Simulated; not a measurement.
# NiS4Cu2, PBEsol: a self-consistent calculation at fixed positions

Program: an electronic-structure code (development build), plane waves with its own PAW datasets. The cell is a known structure type with other elements put in, at an estimated volume. It was generated, and needn't be a real material.

## Input

Lengths are in Å, energies in eV and positions fractional. Keys for the starting density, mixing and convergence are left out.

```yaml
crystal:
  lattice:
    - [0.0, 3.24159599, 0.0]
    - [3.65476374, -1.6207985, 5.10634968]
    - [2.82002088, 0.0, -5.10634968]
  atoms:
    - { symbol: Ni, position: [0.0, 0.0, 0.0] }
    - { symbol: S, position: [0.3622, 0.7244, 0.0228] }
    - { symbol: S, position: [0.6378, 0.2756, 0.9772] }
    - { symbol: S, position: [0.1045, 0.209, 0.4411] }
    - { symbol: S, position: [0.8955, 0.791, 0.5589] }
    - { symbol: Cu, position: [0.2569, 0.5138, 0.3095] }
    - { symbol: Cu, position: [0.7431, 0.4862, 0.6905] }
kpoints:
  mp_grid: { grid: [6, 3, 4], shift: [0.5, 0.5, 0.0] }
magnetization:
  spin_polarized: false
scf:
  occupations: { method: fermi_dirac, width: 0.0166 }
  lower_state_search: "off"
hamiltonian:
  pseudopotentials: { kind: paw }
  xc: pbesol
basis:
  ecutwfc: 420
```

## Result

- Free energy: -22522.5217 eV per cell, -3217.5031 eV per atom (its zero depends on the PAW datasets)
- Energy extrapolated to zero smearing: -22522.5196 eV per cell
- Valence electrons: 80
- k-points at the start of the run: 36
- Spin: not polarised

Electrons near each atom are the smooth valence density's integral over a sphere (radii in Å: Ni 1.38, S 1.32, Cu 1.40). The spheres may overlap, only waves up to 11 Å⁻¹ are summed, and the values aren't ionic charges.

| Atom | Electrons |
|---|---|
| Ni 1 | 17.73 |
| S 2 | 5.25 |
| S 3 | 5.25 |
| S 4 | 5.25 |
| S 5 | 5.25 |
| Cu 6 | 18.74 |
| Cu 7 | 18.74 |

Long-wave Fourier components of the smooth valence density, as its integral over the cell times exp(-iG·r), in electrons:

| h k l | d, Å | Re | Im |
|---|---|---|---|
| 0 1 0 | 5.668 | -17.3 | 0.00 |
| 0 0 1 | 5.265 | 4.13 | 0.00 |
| 0 1 -1 | 5.106 | 24.1 | 0.00 |
| 0 1 1 | 3.227 | 23.8 | 0.00 |
| 0 2 -1 | 3.118 | 8.38 | 0.00 |
| 1 -1 0 | 3.117 | 13.2 | 0.00 |
| 1 0 0 | 3.117 | 13.2 | 0.00 |
| 0 1 -2 | 2.915 | 31.6 | 0.00 |
| 0 2 0 | 2.834 | 32.6 | 0.00 |
| 1 0 -1 | 2.833 | 35.0 | 0.00 |
| 1 -1 1 | 2.833 | 35.0 | 0.00 |
| 0 0 2 | 2.633 | -0.61 | 0.00 |
| 0 2 -2 | 2.553 | -16.5 | 0.00 |
| 1 -1 -1 | 2.553 | -18.2 | 0.00 |

This state isn't known to be the ground state.
